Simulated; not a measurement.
# Na6Al2As4, a composed functional: a self-consistent calculation at fixed positions

Program: an electronic-structure code (development build), plane waves with its own PAW datasets. The cell is a known structure type with other elements put in, then strained and with its atoms displaced. It was generated, and needn't be a real material.

## Input

Lengths are in Å, energies in eV and positions fractional. Keys for the starting density, mixing and convergence are left out.

```yaml
crystal:
  lattice:
    - [0.035482, -0.026505, 6.165364]
    - [6.715979, -0.000986, 0.039545]
    - [3.339288, 6.776304, -3.091683]
  atoms:
    - { symbol: Na, position: [0.23551, 0.486888, 0.994699] }
    - { symbol: Na, position: [0.768449, 0.52057, 0.038035] }
    - { symbol: Al, position: [0.231989, 0.038268, 0.99058] }
    - { symbol: Al, position: [0.772494, 0.93344, 0.015377] }
    - { symbol: As, position: [0.113697, 0.103816, 0.202171] }
    - { symbol: As, position: [0.931488, 0.926472, 0.770118] }
    - { symbol: As, position: [0.391931, 0.25687, 0.826878] }
    - { symbol: As, position: [0.63202, 0.695455, 0.211045] }
    - { symbol: Na, position: [0.307764, 0.03578, 0.613645] }
    - { symbol: Na, position: [0.723875, 0.953967, 0.431965] }
    - { symbol: Na, position: [0.219096, 0.620206, 0.39377] }
    - { symbol: Na, position: [0.823708, 0.401806, 0.634513] }
kpoints:
  mp_grid: { grid: [3, 3, 3], shift: [0.5, 0.0, 0.0] }
magnetization:
  spin_polarized: false
scf:
  occupations: { method: fermi_dirac }
  lower_state_search: "off"
hamiltonian:
  pseudopotentials: { kind: paw }
  xc: { exchange: { b88: 0.68, slater: 0.32 }, correlation: pbe }
basis:
  ecutwfc: 420
```

## Result

- Free energy: -29224.5775 eV per cell, -2435.3815 eV per atom (its zero depends on the PAW datasets)
- Energy extrapolated to zero smearing: -29224.5769 eV per cell
- Valence electrons: 120
- k-points at the start of the run: 14
- Spin: not polarised

Electrons near each atom are the smooth valence density's integral over a sphere (radii in Å: Na 1.40, Al 1.40, As 1.40). The spheres may overlap, only waves up to 11 Å⁻¹ are summed, and the values aren't ionic charges.

| Atom | Electrons |
|---|---|
| Na 1 | 8.39 |
| Na 2 | 8.45 |
| Al 3 | 2.68 |
| Al 4 | 2.28 |
| As 5 | 14.21 |
| As 6 | 14.22 |
| As 7 | 14.37 |
| As 8 | 14.28 |
| Na 9 | 8.33 |
| Na 10 | 8.36 |
| Na 11 | 8.25 |
| Na 12 | 8.27 |

Long-wave Fourier components of the smooth valence density, as its integral over the cell times exp(-iG·r), in electrons:

| h k l | d, Å | Re | Im |
|---|---|---|---|
| 0 0 1 | 6.763 | 10.6 | 0.61 |
| 0 1 0 | 6.016 | 8.54 | -0.95 |
| 0 1 1 | 6.015 | 7.17 | 1.69 |
| 1 0 -1 | 5.628 | -4.29 | -5.92 |
| 1 0 0 | 5.592 | 5.89 | -2.01 |
| 1 1 0 | 4.568 | -9.06 | -4.00 |
| 1 -1 -1 | 4.515 | -1.76 | 0.06 |
| 1 1 -1 | 3.797 | 20.1 | -3.22 |
| 1 1 1 | 3.774 | -28.2 | 0.10 |
| 1 -1 -2 | 3.766 | -19.5 | 7.93 |
| 1 -1 0 | 3.745 | 30.0 | -4.63 |
| 0 1 -1 | 3.744 | -30.5 | -12.3 |
| 0 1 2 | 3.743 | -22.9 | 1.45 |
| 1 0 -2 | 3.654 | -14.5 | 5.12 |

This state isn't known to be the ground state.
